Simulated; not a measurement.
# AlF, a composed functional: a self-consistent calculation at fixed positions

Program: an electronic-structure code (development build), plane waves with its own PAW datasets. The cell is a known structure type with other elements put in, at an estimated volume. It was generated, and needn't be a real material.

## Input

Lengths are in Å, energies in eV and positions fractional. Keys for the starting density, mixing and convergence are left out.

```yaml
crystal:
  lattice:
    - [2.887254, 0.0, 0.0]
    - [0.0, 2.887254, 0.0]
    - [0.0, 0.0, 2.887254]
  atoms:
    - { symbol: Al, position: [0.0, 0.0, 0.0] }
    - { symbol: F, position: [0.5, 0.5, 0.5] }
kpoints:
  mp_grid: { grid: [6, 6, 6], shift: [0.5, 0.5, 0.5] }
magnetization:
  spin_polarized: false
scf:
  occupations: { method: fermi_dirac }
  lower_state_search: "off"
hamiltonian:
  pseudopotentials: { kind: paw }
  xc: { exchange: { pbe: 0.45, rpw86: 0.55 }, correlation: pbe }
basis:
  ecutwfc: 420
```

## Result

- Free energy: -1354.5750 eV per cell, -677.2875 eV per atom (its zero depends on the PAW datasets)
- Energy extrapolated to zero smearing: -1354.5718 eV per cell
- Valence electrons: 10
- k-points at the start of the run: 10
- Spin: not polarised

Electrons near each atom are the smooth valence density's integral over a sphere (radii in Å: Al 1.40, F 0.96). The spheres may overlap, only waves up to 11 Å⁻¹ are summed, and the values aren't ionic charges.

| Atom | Electrons |
|---|---|
| Al 1 | 1.90 |
| F 2 | 6.68 |

Long-wave Fourier components of the smooth valence density, as the integral over the cell of the density times exp(-iG·r), in electrons:

| h k l | d, Å | Re | Im |
|---|---|---|---|
| 0 0 1 | 2.887 | -4.92 | 0.00 |
| 0 1 0 | 2.887 | -4.92 | 0.00 |
| 1 0 0 | 2.887 | -4.92 | 0.00 |
| 0 1 1 | 2.042 | 4.01 | 0.00 |
| 0 1 -1 | 2.042 | 4.01 | 0.00 |
| 1 0 1 | 2.042 | 4.01 | 0.00 |
| 1 0 -1 | 2.042 | 4.01 | 0.00 |
| 1 1 0 | 2.042 | 4.01 | 0.00 |
| 1 -1 0 | 2.042 | 4.01 | 0.00 |
| 1 1 1 | 1.667 | -3.26 | 0.00 |
| 1 1 -1 | 1.667 | -3.26 | 0.00 |
| 1 -1 1 | 1.667 | -3.26 | 0.00 |
| 1 -1 -1 | 1.667 | -3.26 | 0.00 |
| 0 0 2 | 1.444 | 2.39 | 0.00 |

This state isn't known to be the ground state.
